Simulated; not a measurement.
# Si4N6Ti2, a composed functional: a self-consistent calculation at fixed positions

Program: an electronic-structure code (development build), plane waves with its own PAW datasets. The cell is a known structure type with other elements put in, then strained and with its atoms displaced. It was generated, and needn't be a real material.

## Input

Lengths are in Å, energies in eV and positions fractional. Keys for the starting density, mixing and convergence are left out.

```yaml
crystal:
  lattice:
    - [4.770028, 2.800759, -0.004198]
    - [4.661004, -2.613146, 0.119497]
    - [-0.059403, 0.109666, -4.872083]
  atoms:
    - { symbol: Si, position: [0.000133, 0.316101, 0.963352] }
    - { symbol: Si, position: [0.000394, 0.653354, 0.460742] }
    - { symbol: Si, position: [0.663794, 0.981818, 0.959391] }
    - { symbol: Si, position: [0.32881, 0.012013, 0.490115] }
    - { symbol: "N", position: [0.099948, 0.345912, 0.624868] }
    - { symbol: "N", position: [0.882085, 0.609705, 0.084891] }
    - { symbol: "N", position: [0.642597, 0.913384, 0.646417] }
    - { symbol: "N", position: [0.342608, 0.090869, 0.103646] }
    - { symbol: "N", position: [0.197438, 0.784505, 0.489091] }
    - { symbol: "N", position: [0.801399, 0.229311, 0.996086] }
    - { symbol: Ti, position: [0.35102, 0.662295, 0.000972] }
    - { symbol: Ti, position: [0.634137, 0.347268, 0.52928] }
kpoints:
  mp_grid: { grid: [4, 4, 4], shift: [0.0, 0.5, 0.5] }
magnetization:
  spin_polarized: false
scf:
  occupations: { method: fermi_dirac }
  lower_state_search: "off"
hamiltonian:
  pseudopotentials: { kind: paw }
  xc:
    exchange: { pbe: { weight: 1.0, kappa: 0.969, mu: 0.2628 } }
    correlation: { pbe: { weight: 1.0, beta: 0.0611 } }
basis:
  ecutwfc: 420
```

## Result

- Free energy: -9933.3814 eV per cell, -827.7818 eV per atom (its zero depends on the PAW datasets)
- Energy extrapolated to zero smearing: -9933.2769 eV per cell
- Valence electrons: 70
- k-points at the start of the run: 32
- Spin: not polarised

Electrons near each atom are the smooth valence density's integral over a sphere (radii in Å: Si 1.40, N 1.02, Ti 1.40). The spheres may overlap, only waves up to 11 Å⁻¹ are summed, and the values aren't ionic charges.

| Atom | Electrons |
|---|---|
| Si 1 | 7.80 |
| Si 2 | 5.50 |
| Si 3 | 5.88 |
| Si 4 | 5.59 |
| N 5 | 5.42 |
| N 6 | 5.39 |
| N 7 | 5.40 |
| N 8 | 5.24 |
| N 9 | 5.30 |
| N 10 | 5.40 |
| Ti 11 | 10.87 |
| Ti 12 | 10.87 |

Long-wave Fourier components of the smooth valence density, as its integral over the cell times exp(-iG·r), in electrons:

| h k l | d, Å | Re | Im |
|---|---|---|---|
| 0 0 1 | 4.867 | 1.74 | 3.69 |
| 1 0 0 | 4.774 | -5.44 | -0.45 |
| 1 1 0 | 4.712 | 6.37 | -2.34 |
| 0 1 0 | 4.609 | -5.29 | -0.88 |
| 1 0 1 | 3.456 | -2.80 | -4.42 |
| 0 1 -1 | 3.437 | -3.11 | 5.21 |
| 1 1 -1 | 3.430 | -0.01 | -4.16 |
| 1 0 -1 | 3.362 | 3.77 | -2.17 |
| 1 1 1 | 3.342 | -2.20 | -4.41 |
| 0 1 1 | 3.263 | 2.34 | 5.20 |
| 2 1 0 | 2.765 | -11.9 | -2.21 |
| 1 -1 0 | 2.703 | -11.8 | -0.41 |
| 1 2 0 | 2.669 | -10.5 | 0.97 |
| 0 0 2 | 2.434 | 20.5 | -12.1 |

This state isn't known to be the ground state.
